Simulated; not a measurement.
# CdH6, BLYP: a self-consistent calculation at fixed positions

Program: an electronic-structure code (development build), plane waves with its own PAW datasets. The system is an isolated atom, molecule or cluster in a periodic box.

## Input

Lengths are in Å, energies in eV and positions fractional. Keys for the starting density, mixing and convergence are left out.

```yaml
crystal:
  lattice:
    - [11.911523, 0.0, 0.0]
    - [0.0, 11.911523, 0.0]
    - [0.0, 0.0, 11.911523]
  atoms:
    - { symbol: Cd, position: [0.5, 0.5, 0.5] }
    - { symbol: H, position: [0.637052698, 0.5, 0.5] }
    - { symbol: H, position: [0.5, 0.637052698, 0.5] }
    - { symbol: H, position: [0.362947302, 0.5, 0.5] }
    - { symbol: H, position: [0.5, 0.362947302, 0.5] }
    - { symbol: H, position: [0.5, 0.5, 0.637052698] }
    - { symbol: H, position: [0.5, 0.5, 0.362947302] }
kpoints:
  mp_grid: { grid: [1, 1, 1], shift: [0.0, 0.0, 0.0] }
magnetization:
  spin_polarized: false
scf:
  occupations: { method: fermi_dirac }
  lower_state_search: "off"
hamiltonian:
  pseudopotentials: { kind: paw }
  xc: blyp
basis:
  ecutwfc: 420
```

## Result

- Free energy: -8358.9021 eV per cell, -1194.1289 eV per atom (its zero depends on the PAW datasets)
- Energy extrapolated to zero smearing: -8358.9021 eV per cell
- Valence electrons: 26
- k-points at the start of the run: 1
- Spin: not polarised

Electrons near each atom are the smooth valence density's integral over a sphere (radii in Å: Cd 1.40, H 0.66). The spheres may overlap, only waves up to 11 Å⁻¹ are summed, and the values aren't ionic charges.

| Atom | Electrons |
|---|---|
| Cd 1 | 19.66 |
| H 2 | 0.62 |
| H 3 | 0.62 |
| H 4 | 0.62 |
| H 5 | 0.62 |
| H 6 | 0.62 |
| H 7 | 0.62 |

Long-wave Fourier components of the smooth valence density, as its integral over the cell times exp(-iG·r), in electrons:

| h k l | d, Å | Re | Im |
|---|---|---|---|
| 0 0 1 | 11.912 | -24.5 | 0.00 |
| 0 1 0 | 11.912 | -24.5 | 0.00 |
| 1 0 0 | 11.912 | -24.5 | 0.00 |
| 0 1 1 | 8.423 | 23.2 | 0.00 |
| 0 1 -1 | 8.423 | 23.2 | 0.00 |
| 1 0 1 | 8.423 | 23.2 | 0.00 |
| 1 0 -1 | 8.423 | 23.2 | 0.00 |
| 1 1 0 | 8.423 | 23.2 | 0.00 |
| 1 -1 0 | 8.423 | 23.2 | 0.00 |
| 1 1 1 | 6.877 | -21.9 | 0.00 |
| 1 1 -1 | 6.877 | -21.9 | 0.00 |
| 1 -1 1 | 6.877 | -21.9 | 0.00 |
| 1 -1 -1 | 6.877 | -21.9 | 0.00 |
| 0 0 2 | 5.956 | 21.0 | 0.00 |

This state isn't known to be the ground state.
